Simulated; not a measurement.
# Sc, r2SCAN: a self-consistent calculation at fixed positions

Program: an electronic-structure code (development build), plane waves with its own PAW datasets. The system is an isolated atom, molecule or cluster in a periodic box.

## Input

Lengths are in Å, energies in eV and positions fractional. Keys for the starting density, mixing and convergence are left out.

```yaml
crystal:
  lattice:
    - [10.321226, 0.0, 0.0]
    - [0.0, 10.003352, 0.0]
    - [0.0, 0.0, 9.882446]
  atoms:
    - { symbol: Sc, position: [0.091243, 0.565219, 0.04502] }
kpoints:
  mp_grid: { grid: [1, 1, 1], shift: [0.0, 0.0, 0.0] }
magnetization:
  spin_polarized: false
scf:
  occupations: { method: fermi_dirac }
  lower_state_search: "off"
hamiltonian:
  pseudopotentials: { kind: paw }
  xc: r2scan
basis:
  ecutwfc: 500
```

## Result

- Free energy: -2135.9670 eV per cell, -2135.9670 eV per atom (its zero depends on the PAW datasets)
- Energy extrapolated to zero smearing: -2135.8045 eV per cell
- Valence electrons: 11
- k-points at the start of the run: 1
- Spin: not polarised

Electrons near each atom are the smooth valence density's integral over a sphere (radii in Å: Sc 1.40). The spheres may overlap, only waves up to 11 Å⁻¹ are summed, and the values aren't ionic charges.

| Atom | Electrons |
|---|---|
| Sc 1 | 9.16 |

Long-wave Fourier components of the smooth valence density, as its integral over the cell times exp(-iG·r), in electrons:

| h k l | d, Å | Re | Im |
|---|---|---|---|
| 1 0 0 | 10.321 | 8.58 | -5.54 |
| 0 1 0 | 10.003 | -9.33 | 4.05 |
| 0 0 1 | 9.882 | 9.74 | -2.83 |
| 1 1 0 | 7.183 | -5.28 | 7.93 |
| 1 -1 0 | 7.183 | -9.40 | 1.55 |
| 1 0 1 | 7.138 | 6.23 | -7.18 |
| 1 0 -1 | 7.138 | 9.11 | -2.72 |
| 0 1 1 | 7.030 | -7.29 | 6.05 |
| 0 1 -1 | 7.030 | -9.39 | 1.20 |
| 1 1 1 | 5.810 | -2.68 | 8.52 |
| 1 1 -1 | 5.810 | -6.84 | 5.76 |
| 1 -1 1 | 5.810 | -8.06 | 3.86 |
| 1 -1 -1 | 5.810 | -8.87 | -1.06 |
| 2 0 0 | 5.161 | 3.52 | -7.79 |

This state isn't known to be the ground state.
